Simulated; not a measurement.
# Na4Ta2Ge2O8, a composed functional: a self-consistent calculation at fixed positions

Program: an electronic-structure code (development build), plane waves with its own PAW datasets. The cell is a known structure type with other elements put in, at an estimated volume. It was generated, and needn't be a real material.

## Input

Lengths are in Å, energies in eV and positions fractional. Keys for the starting density, mixing and convergence are left out.

```yaml
crystal:
  lattice:
    - [7.291823, 0.0, 0.0]
    - [0.0, 5.654468, 0.0]
    - [-0.009448, 0.0, 5.41038]
  atoms:
    - { symbol: Na, position: [0.746, 0.695, 0.997] }
    - { symbol: Na, position: [0.246, 0.305, 0.497] }
    - { symbol: Na, position: [0.505, 0.177, 0.997] }
    - { symbol: Na, position: [0.005, 0.823, 0.497] }
    - { symbol: Ta, position: [0.003, 0.192, 0.999] }
    - { symbol: Ta, position: [0.503, 0.808, 0.499] }
    - { symbol: Ge, position: [0.245, 0.688, 0.0] }
    - { symbol: Ge, position: [0.745, 0.312, 0.5] }
    - { symbol: O, position: [0.724, 0.601, 0.435] }
    - { symbol: O, position: [0.224, 0.399, 0.935] }
    - { symbol: O, position: [0.556, 0.154, 0.437] }
    - { symbol: O, position: [0.056, 0.846, 0.937] }
    - { symbol: O, position: [0.935, 0.221, 0.359] }
    - { symbol: O, position: [0.435, 0.779, 0.859] }
    - { symbol: O, position: [0.286, 0.689, 0.302] }
    - { symbol: O, position: [0.786, 0.311, 0.802] }
kpoints:
  mp_grid: { grid: [3, 3, 4], shift: [0.5, 0.0, 0.5] }
magnetization:
  spin_polarized: false
scf:
  occupations: { method: fermi_dirac }
  lower_state_search: "off"
hamiltonian:
  pseudopotentials: { kind: paw }
  xc:
    exchange: { pbe: { weight: 1.0, kappa: 0.588, mu: 0.1208 } }
    correlation: lyp
basis:
  ecutwfc: 420
```

## Result

- Free energy: -38408.0637 eV per cell, -2400.5040 eV per atom (its zero depends on the PAW datasets)
- Energy extrapolated to zero smearing: -38407.8357 eV per cell
- Valence electrons: 138
- k-points at the start of the run: 12
- Spin: not polarised

Electrons near each atom are the smooth valence density's integral over a sphere (radii in Å: Na 1.40, Ta 1.40, Ge 1.40, O 0.95). The spheres may overlap, only waves up to 11 Å⁻¹ are summed, and the values aren't ionic charges.

| Atom | Electrons |
|---|---|
| Na 1 | 8.42 |
| Na 2 | 8.42 |
| Na 3 | 8.38 |
| Na 4 | 8.38 |
| Ta 5 | 11.51 |
| Ta 6 | 11.51 |
| Ge 7 | 16.22 |
| Ge 8 | 16.22 |
| O 9 | 5.84 |
| O 10 | 5.84 |
| O 11 | 5.84 |
| O 12 | 5.84 |
| O 13 | 5.85 |
| O 14 | 5.85 |
| O 15 | 5.86 |
| O 16 | 5.86 |

Long-wave Fourier components of the smooth valence density, as its integral over the cell times exp(-iG·r), in electrons:

| h k l | d, Å | Re | Im |
|---|---|---|---|
| 0 1 0 | 5.654 | -4.84 | 0.00 |
| 1 1 0 | 4.468 | 17.3 | -7.81 |
| 1 -1 0 | 4.468 | -17.3 | 7.81 |
| 1 0 -1 | 4.349 | 9.80 | -18.5 |
| 1 0 1 | 4.341 | 7.21 | -20.3 |
| 0 1 1 | 3.909 | 0.44 | 10.5 |
| 0 1 -1 | 3.909 | -0.44 | 10.5 |
| 2 0 0 | 3.646 | -9.32 | -1.52 |
| 1 1 -1 | 3.447 | -0.37 | 7.39 |
| 1 -1 -1 | 3.447 | -0.37 | 7.39 |
| 1 1 1 | 3.443 | 2.96 | 6.33 |
| 1 -1 1 | 3.443 | 2.96 | 6.33 |
| 2 1 0 | 3.064 | 37.6 | -1.16 |
| 2 -1 0 | 3.064 | 37.6 | -1.16 |

This state isn't known to be the ground state.
